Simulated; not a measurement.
# Pr2Se6Yb2, a composed functional: a self-consistent calculation at fixed positions

Program: an electronic-structure code (development build), plane waves with its own PAW datasets. The cell is a slab in vacuum. It was generated, and needn't be a real material.

## Input

Lengths are in Å, energies in eV and positions fractional. Keys for the starting density, mixing and convergence are left out.

```yaml
crystal:
  lattice:
    - [4.065647, 0.0, 0.0]
    - [2.133509, 6.554801, 0.0]
    - [0.0, 0.0, 21.654318]
  atoms:
    - { symbol: Pr, position: [0.701096, 0.490712, 0.364693] }
    - { symbol: Pr, position: [0.274364, 0.42655, 0.139564] }
    - { symbol: Se, position: [0.344113, 0.208002, 0.435628] }
    - { symbol: Se, position: [0.605684, 0.729328, 0.216225] }
    - { symbol: Se, position: [0.606174, 0.723031, 0.043161] }
    - { symbol: Se, position: [0.33266, 0.245058, 0.280885] }
    - { symbol: Yb, position: [0.989184, 0.991707, 0.011301] }
    - { symbol: Yb, position: [0.985684, 0.957838, 0.233569] }
    - { symbol: Se, position: [0.033554, 0.8003, 0.360383] }
    - { symbol: Se, position: [0.880645, 0.179541, 0.12468] }
kpoints:
  mp_grid: { grid: [5, 3, 1], shift: [0.5, 0.0, 0.0] }
magnetization:
  spin_polarized: false
scf:
  occupations: { method: cold, width: 0.036 }
  lower_state_search: "off"
hamiltonian:
  pseudopotentials: { kind: paw }
  xc: { exchange: { rpw86: 0.86, rpbe: 0.14 }, correlation: pbe }
basis:
  ecutwfc: 420
```

## Result

- Free energy: -74688.6310 eV per cell, -7468.8631 eV per atom (its zero depends on the PAW datasets)
- Energy extrapolated to zero smearing: -74688.6267 eV per cell
- Valence electrons: 170
- k-points at the start of the run: 8
- Spin: not polarised

Electrons near each atom are the smooth valence density's integral over a sphere (radii in Å: Pr 1.40, Se 1.40, Yb 1.40). The spheres may overlap, only waves up to 11 Å⁻¹ are summed, and the values aren't ionic charges.

| Atom | Electrons |
|---|---|
| Pr 1 | 10.30 |
| Pr 2 | 10.46 |
| Se 3 | 14.72 |
| Se 4 | 15.20 |
| Se 5 | 15.00 |
| Se 6 | 14.98 |
| Yb 7 | 22.08 |
| Yb 8 | 22.20 |
| Se 9 | 14.98 |
| Se 10 | 15.35 |

Long-wave Fourier components of the smooth valence density, as its integral over the cell times exp(-iG·r), in electrons:

| h k l | d, Å | Re | Im |
|---|---|---|---|
| 0 0 1 | 21.654 | 27.8 | -110 |
| 0 0 2 | 10.827 | -10.7 | -5.60 |
| 0 0 3 | 7.218 | 21.2 | -13.3 |
| 0 1 0 | 6.555 | 33.4 | 2.61 |
| 0 1 1 | 6.274 | 20.6 | -0.97 |
| 0 1 -1 | 6.274 | 18.2 | 28.6 |
| 0 1 2 | 5.607 | 4.45 | -8.18 |
| 0 1 -2 | 5.607 | 4.96 | 2.23 |
| 0 0 4 | 5.414 | 19.0 | 0.44 |
| 0 1 3 | 4.853 | -0.32 | 34.9 |
| 0 1 -3 | 4.853 | 22.9 | 7.06 |
| 0 0 5 | 4.331 | 33.0 | -25.4 |
| 0 1 4 | 4.174 | 47.2 | 19.2 |
| 0 1 -4 | 4.174 | 29.6 | 11.9 |

This state isn't known to be the ground state.
